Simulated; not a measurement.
# BaSi6, r2SCAN: a self-consistent calculation at fixed positions

Program: an electronic-structure code (development build), plane waves with its own PAW datasets. The cell is a known structure type with other elements put in, then strained and with its atoms displaced. It was generated, and needn't be a real material.

## Input

Lengths are in Å, energies in eV and positions fractional. Keys for the starting density, mixing and convergence are left out.

```yaml
crystal:
  lattice:
    - [5.001751, 0.056956, -0.076761]
    - [0.056956, 5.219393, -0.037851]
    - [-0.076761, -0.037851, 4.916477]
  atoms:
    - { symbol: Ba, position: [0.978731, 0.96116, 0.01884] }
    - { symbol: Si, position: [0.201933, 0.474617, 0.460749] }
    - { symbol: Si, position: [0.488292, 0.25918, 0.512035] }
    - { symbol: Si, position: [0.762691, 0.466264, 0.491007] }
    - { symbol: Si, position: [0.488902, 0.820465, 0.497261] }
    - { symbol: Si, position: [0.50828, 0.499994, 0.199612] }
    - { symbol: Si, position: [0.516178, 0.507489, 0.776959] }
kpoints:
  mp_grid: { grid: [4, 4, 4], shift: [0.5, 0.0, 0.5] }
magnetization:
  spin_polarized: false
scf:
  occupations: { method: fermi_dirac, width: 0.0721 }
  lower_state_search: "off"
hamiltonian:
  pseudopotentials: { kind: paw }
  xc: r2scan
basis:
  ecutwfc: 500
```

## Result

- Free energy: -9780.9298 eV per cell, -1397.2757 eV per atom (its zero depends on the PAW datasets)
- Energy extrapolated to zero smearing: -9780.9015 eV per cell
- Valence electrons: 34
- k-points at the start of the run: 32
- Spin: not polarised

Electrons near each atom are the smooth valence density's integral over a sphere (radii in Å: Ba 1.40, Si 1.40). The spheres may overlap, only waves up to 11 Å⁻¹ are summed, and the values aren't ionic charges.

| Atom | Electrons |
|---|---|
| Ba 1 | 7.35 |
| Si 2 | 4.81 |
| Si 3 | 5.73 |
| Si 4 | 5.37 |
| Si 5 | 4.13 |
| Si 6 | 5.07 |
| Si 7 | 5.19 |

Long-wave Fourier components of the smooth valence density, as its integral over the cell times exp(-iG·r), in electrons:

| h k l | d, Å | Re | Im |
|---|---|---|---|
| 0 1 0 | 5.218 | -3.34 | 0.43 |
| 1 0 0 | 4.999 | -3.09 | 1.03 |
| 0 0 1 | 4.914 | -2.69 | -1.29 |
| 1 1 0 | 3.650 | 6.66 | 1.35 |
| 0 1 -1 | 3.603 | 6.19 | 2.10 |
| 1 -1 0 | 3.571 | 6.61 | -0.95 |
| 1 0 -1 | 3.560 | 6.68 | 1.58 |
| 0 1 1 | 3.552 | 6.30 | 1.86 |
| 1 0 1 | 3.452 | 5.77 | -0.07 |
| 1 1 -1 | 2.977 | 3.77 | 1.39 |
| 1 -1 -1 | 2.905 | 3.84 | 0.10 |
| 1 1 1 | 2.886 | 4.03 | 0.87 |
| 1 -1 1 | 2.872 | 4.30 | -0.41 |
| 0 2 0 | 2.609 | 3.98 | 2.47 |

This state isn't known to be the ground state.
